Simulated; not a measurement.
# Fe6Ga6Sm, a composed functional: a self-consistent calculation at fixed positions

Program: an electronic-structure code (development build), plane waves with its own PAW datasets. The cell is a known structure type with other elements put in, then strained and with its atoms displaced. It was generated, and needn't be a real material.

## Input

Lengths are in Å, energies in eV and positions fractional. Keys for the starting density, mixing and convergence are left out.

```yaml
crystal:
  lattice:
    - [0.029153, -0.012862, 5.136108]
    - [4.31627, -4.545421, 2.603646]
    - [4.30514, 4.563063, -2.554577]
  atoms:
    - { symbol: Fe, position: [0.507968, 0.757075, 0.762697] }
    - { symbol: Fe, position: [0.496779, 0.249372, 0.236705] }
    - { symbol: Ga, position: [0.343141, 0.164749, 0.8348] }
    - { symbol: Ga, position: [0.663614, 0.841094, 0.164031] }
    - { symbol: Ga, position: [0.99025, 0.336875, 0.327205] }
    - { symbol: Ga, position: [0.003582, 0.665324, 0.664189] }
    - { symbol: Sm, position: [0.994551, 0.001662, 0.996529] }
    - { symbol: Ga, position: [0.342594, 0.66499, 0.343355] }
    - { symbol: Ga, position: [0.642943, 0.35296, 0.65078] }
    - { symbol: Fe, position: [0.502125, 0.001224, 0.495807] }
    - { symbol: Fe, position: [0.001678, 0.99341, 0.494374] }
    - { symbol: Fe, position: [0.494125, 0.497524, 0.999234] }
    - { symbol: Fe, position: [0.007456, 0.49571, 0.992796] }
kpoints:
  mp_grid: { grid: [4, 3, 3], shift: [0.5, 0.0, 0.5] }
magnetization:
  spin_polarized: false
scf:
  occupations: { method: fermi_dirac, width: 0.0289 }
  lower_state_search: standard
hamiltonian:
  pseudopotentials: { kind: paw }
  xc: { exchange: r2scan, correlation: pbe }
basis:
  ecutwfc: 500
```

## Result

- Free energy: -57897.7059 eV per cell, -4453.6697 eV per atom (its zero depends on the PAW datasets)
- Energy extrapolated to zero smearing: -57897.6569 eV per cell
- Valence electrons: 190
- k-points at the start of the run: 18
- Spin: not polarised

Electrons near each atom are the smooth valence density's integral over a sphere (radii in Å: Fe 1.40, Ga 1.40, Sm 1.40). The spheres may overlap, only waves up to 11 Å⁻¹ are summed, and the values aren't ionic charges.

| Atom | Electrons |
|---|---|
| Fe 1 | 15.72 |
| Fe 2 | 15.74 |
| Ga 3 | 12.21 |
| Ga 4 | 12.19 |
| Ga 5 | 12.04 |
| Ga 6 | 12.05 |
| Sm 7 | 13.76 |
| Ga 8 | 12.09 |
| Ga 9 | 12.08 |
| Fe 10 | 15.69 |
| Fe 11 | 15.66 |
| Fe 12 | 15.73 |
| Fe 13 | 15.70 |

Long-wave Fourier components of the smooth valence density, as its integral over the cell times exp(-iG·r), in electrons:

| h k l | d, Å | Re | Im |
|---|---|---|---|
| 0 0 1 | 6.270 | 3.06 | -0.39 |
| 0 1 0 | 6.244 | 1.48 | 0.31 |
| 0 1 -1 | 4.548 | -11.8 | -0.42 |
| 1 1 -1 | 4.482 | -16.4 | 2.49 |
| 1 0 0 | 4.463 | -18.2 | -0.20 |
| 1 1 0 | 4.434 | -0.27 | 2.52 |
| 1 0 -1 | 4.390 | -1.04 | -0.22 |
| 0 1 1 | 4.311 | -37.1 | -3.26 |
| 1 2 -1 | 3.178 | 1.04 | -2.08 |
| 1 0 1 | 3.171 | 0.13 | -1.05 |
| 1 1 -2 | 3.169 | -0.83 | 2.45 |
| 1 -1 0 | 3.149 | 0.80 | 0.04 |
| 0 0 2 | 3.135 | 7.54 | 2.13 |
| 0 2 0 | 3.122 | 8.25 | 3.82 |

This state isn't known to be the ground state.
